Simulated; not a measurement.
# Pd2Cu6SBeO4, r2SCAN: a self-consistent calculation at fixed positions

Program: an electronic-structure code (development build), plane waves with its own PAW datasets. The cell is a stack of two films. It was generated, and needn't be a real material.

## Input

Lengths are in Å, energies in eV and positions fractional. Keys for the starting density, mixing and convergence are left out.

```yaml
crystal:
  lattice:
    - [4.086219, 0.005422, -0.045291]
    - [0.005422, 4.097805, 0.035933]
    - [-0.119047, 0.09445, 10.846756]
  atoms:
    - { symbol: Pd, position: [0.801723, 0.445215, 0.207771] }
    - { symbol: Pd, position: [0.818146, 0.415094, 0.498917] }
    - { symbol: Cu, position: [0.759679, 0.925934, 0.059039] }
    - { symbol: Cu, position: [0.815567, 0.92351, 0.359378] }
    - { symbol: Cu, position: [0.282314, 0.443869, 0.077261] }
    - { symbol: Cu, position: [0.299827, 0.435535, 0.3538] }
    - { symbol: Cu, position: [0.287994, 0.93424, 0.209221] }
    - { symbol: Cu, position: [0.316573, 0.948321, 0.485032] }
    - { symbol: S, position: [0.453216, 0.479943, 0.907215] }
    - { symbol: Be, position: [0.996734, 0.454511, 0.719868] }
    - { symbol: O, position: [0.744107, 0.301022, 0.831939] }
    - { symbol: O, position: [0.113101, 0.210945, 0.621686] }
    - { symbol: O, position: [0.214364, 0.608819, 0.812689] }
    - { symbol: O, position: [0.881569, 0.700475, 0.638138] }
kpoints:
  mp_grid: { grid: [5, 5, 2], shift: [0.5, 0.5, 0.5] }
magnetization:
  spin_polarized: false
scf:
  occupations: { method: fermi_dirac }
  lower_state_search: "off"
hamiltonian:
  pseudopotentials: { kind: paw }
  xc: r2scan
basis:
  ecutwfc: 500
```

## Result

- Free energy: -57025.6788 eV per cell, -4073.2628 eV per atom (its zero depends on the PAW datasets)
- Energy extrapolated to zero smearing: -57025.5944 eV per cell
- Valence electrons: 182
- k-points at the start of the run: 25
- Spin: not polarised

Electrons near each atom are the smooth valence density's integral over a sphere (radii in Å: Pd 1.40, Cu 1.40, S 1.32, Be 1.31, O 0.95). The spheres may overlap, only waves up to 11 Å⁻¹ are summed, and the values aren't ionic charges.

| Atom | Electrons |
|---|---|
| Pd 1 | 17.48 |
| Pd 2 | 17.67 |
| Cu 3 | 18.31 |
| Cu 4 | 18.68 |
| Cu 5 | 19.00 |
| Cu 6 | 18.67 |
| Cu 7 | 18.59 |
| Cu 8 | 18.49 |
| S 9 | 7.16 |
| Be 10 | 6.18 |
| O 11 | 5.76 |
| O 12 | 5.69 |
| O 13 | 6.01 |
| O 14 | 5.73 |

Long-wave Fourier components of the smooth valence density, as its integral over the cell times exp(-iG·r), in electrons:

| h k l | d, Å | Re | Im |
|---|---|---|---|
| 0 0 1 | 10.844 | -14.5 | -57.0 |
| 0 0 2 | 5.422 | 11.6 | -4.05 |
| 0 1 0 | 4.097 | -6.62 | 0.26 |
| 1 0 0 | 4.085 | 5.20 | -5.58 |
| 0 1 1 | 3.855 | -3.59 | -6.26 |
| 1 0 -1 | 3.851 | -3.93 | -3.06 |
| 0 1 -1 | 3.811 | -12.1 | 10.5 |
| 1 0 1 | 3.796 | -15.4 | 8.05 |
| 0 0 3 | 3.615 | -13.3 | -20.6 |
| 1 0 -2 | 3.298 | -4.57 | 11.0 |
| 0 1 2 | 3.297 | 8.53 | -3.55 |
| 0 1 -2 | 3.242 | 6.33 | 0.07 |
| 1 0 2 | 3.229 | -5.44 | -2.94 |
| 1 1 0 | 2.897 | -5.73 | 6.85 |

This state isn't known to be the ground state.
